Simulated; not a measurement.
# Fe2N2, PBE: a self-consistent calculation at fixed positions

Program: an electronic-structure code (development build), plane waves with its own PAW datasets. The cell is a known structure type with other elements put in, at an estimated volume. It was generated, and needn't be a real material.

## Input

Lengths are in Å, energies in eV and positions fractional. Keys for the starting density, mixing and convergence are left out.

```yaml
crystal:
  lattice:
    - [0.0, 2.077338, 2.077338]
    - [4.154676, 0.0, 4.154676]
    - [2.077338, 2.077338, 0.0]
  atoms:
    - { symbol: Fe, position: [0.0, 0.0, 0.0], spin: 2.96, spin_axis: [0.31737, 0.74678, -0.58447] }
    - { symbol: "N", position: [0.5, 0.25, 0.5] }
    - { symbol: Fe, position: [0.0, 0.5, 0.0], spin: 2.96, spin_axis: [-0.30096, -0.86158, -0.40879] }
    - { symbol: "N", position: [0.5, 0.75, 0.5] }
kpoints:
  mp_grid: { grid: [7, 4, 7], shift: [0.0, 0.5, 0.0] }
magnetization:
  noncollinear: true
  spin_orbit: false
scf:
  occupations: { method: fermi_dirac, width: 0.0703 }
hamiltonian:
  pseudopotentials: { kind: paw }
  xc: pbe
basis:
  ecutwfc: 420
```

## Result

The moments were held by a constraint that the input above leaves out: spin_locking {"lock_directions": true}.

- Free energy: -9727.6637 eV per cell, -2431.9159 eV per atom (its zero depends on the PAW datasets)
- Energy extrapolated to zero smearing: -9727.6255 eV per cell
- Valence electrons: 42
- k-points at the start of the run: 56
- Spin: spinor wavefunctions
- Total spin moment of the cell: about (0.0, -0.3, -2.6) μB

Electrons near each atom are the smooth valence density's integral over a sphere (radii in Å: Fe 1.40, N 1.02). The spheres may overlap, only waves up to 11 Å⁻¹ are summed, and the values aren't ionic charges. The spin moments are the program's own, under a smooth weight round each atom that overlaps its neighbours', so an atom can show some of a neighbour's spin and they needn't add up to the total.

| Atom | Electrons | Spin moment (x, y, z), μB |
|---|---|---|
| Fe 1 | 16.12 | 0.72, 1.68, -1.35 |
| N 2 | 4.90 | 0.00, -0.03, -0.26 |
| Fe 3 | 16.12 | -0.68, -1.95, -0.95 |
| N 4 | 4.90 | 0.00, -0.03, -0.26 |

Long-wave Fourier components of the smooth valence density, as its integral over the cell times exp(-iG·r), in electrons:

| h k l | d, Å | Re | Im |
|---|---|---|---|
| 0 0 1 | 2.399 | 14.2 | 0.00 |
| 0 2 0 | 2.399 | 14.2 | 0.00 |
| 1 0 0 | 2.399 | 14.2 | 0.00 |
| 1 2 1 | 2.399 | 14.2 | 0.00 |
| 0 2 1 | 2.077 | 21.7 | 0.00 |
| 1 0 1 | 2.077 | 21.7 | 0.00 |
| 1 2 0 | 2.077 | 21.7 | 0.00 |
| 0 2 -1 | 1.469 | 13.4 | 0.00 |
| 1 0 -1 | 1.469 | 13.5 | 0.00 |
| 1 2 2 | 1.469 | 13.5 | 0.00 |
| 1 4 1 | 1.469 | 13.4 | 0.00 |
| 1 -2 0 | 1.469 | 13.4 | 0.00 |
| 2 2 1 | 1.469 | 13.5 | 0.00 |
| 0 2 2 | 1.253 | 7.67 | 0.00 |
